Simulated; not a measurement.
# Yb2WO6Fe, PBE: a self-consistent calculation at fixed positions

Program: an electronic-structure code (development build), plane waves with its own PAW datasets. The cell is a known structure type with other elements put in, at an estimated volume. It was generated, and needn't be a real material.

## Input

Lengths are in Å, energies in eV and positions fractional. Keys for the starting density, mixing and convergence are left out.

```yaml
crystal:
  lattice:
    - [0.0, 3.8296009, 3.8296009]
    - [3.8296009, 0.0, 3.8296009]
    - [3.8296009, 3.8296009, 0.0]
  atoms:
    - { symbol: Yb, position: [0.25, 0.25, 0.25] }
    - { symbol: Yb, position: [0.75, 0.75, 0.75] }
    - { symbol: W, position: [0.0, 0.0, 0.0] }
    - { symbol: O, position: [0.7682, 0.2318, 0.2318] }
    - { symbol: O, position: [0.2318, 0.7682, 0.2318] }
    - { symbol: O, position: [0.2318, 0.7682, 0.7682] }
    - { symbol: O, position: [0.7682, 0.2318, 0.7682] }
    - { symbol: O, position: [0.2318, 0.2318, 0.7682] }
    - { symbol: O, position: [0.7682, 0.7682, 0.2318] }
    - { symbol: Fe, position: [0.5, 0.5, 0.5] }
kpoints:
  mp_grid: { grid: [4, 4, 4], shift: [0.0, 0.0, 0.0] }
magnetization:
  spin_polarized: true
scf:
  occupations: { method: fermi_dirac }
hamiltonian:
  pseudopotentials: { kind: paw }
  xc: pbe
basis:
  ecutwfc: 420
```

## Result

- Free energy: -45864.3334 eV per cell, -4586.4333 eV per atom (its zero depends on the PAW datasets)
- Energy extrapolated to zero smearing: -45864.2335 eV per cell
- Valence electrons: 114
- k-points at the start of the run: 8
- Spin: collinear
- Total spin moment of the cell: about 3.9 μB

Electrons near each atom are the smooth valence density's integral over a sphere (radii in Å: Yb 1.40, W 1.40, O 0.95, Fe 1.40). The spheres may overlap, only waves up to 11 Å⁻¹ are summed, and the values aren't ionic charges. The spin moments are the program's own, from other spheres that don't overlap.

| Atom | Electrons | Spin moment, μB |
|---|---|---|
| Yb 1 | 21.99 | 0.07 |
| Yb 2 | 21.99 | 0.07 |
| W 3 | 15.64 | -0.05 |
| O 4 | 5.91 | 0.06 |
| O 5 | 5.91 | 0.06 |
| O 6 | 5.91 | 0.06 |
| O 7 | 5.91 | 0.06 |
| O 8 | 5.91 | 0.06 |
| O 9 | 5.91 | 0.06 |
| Fe 10 | 15.92 | 3.27 |

Long-wave Fourier components of the smooth valence density, as its integral over the cell times exp(-iG·r), in electrons:

| h k l | d, Å | Re | Im |
|---|---|---|---|
| 0 0 1 | 4.422 | 0.17 | 0.00 |
| 0 1 0 | 4.422 | 0.17 | 0.00 |
| 1 0 0 | 4.422 | 0.17 | 0.00 |
| 1 1 1 | 4.422 | 0.17 | 0.00 |
| 0 1 1 | 3.830 | -4.99 | 0.00 |
| 1 0 1 | 3.830 | -4.99 | 0.00 |
| 1 1 0 | 3.830 | -4.99 | 0.00 |
| 0 1 -1 | 2.708 | 40.1 | 0.00 |
| 1 0 -1 | 2.708 | 40.1 | 0.00 |
| 1 1 2 | 2.708 | 40.1 | 0.00 |
| 1 2 1 | 2.708 | 40.1 | 0.00 |
| 1 -1 0 | 2.708 | 40.1 | 0.00 |
| 2 1 1 | 2.708 | 40.1 | 0.00 |
| 0 1 2 | 2.309 | -5.26 | 0.00 |

This state isn't known to be the ground state.
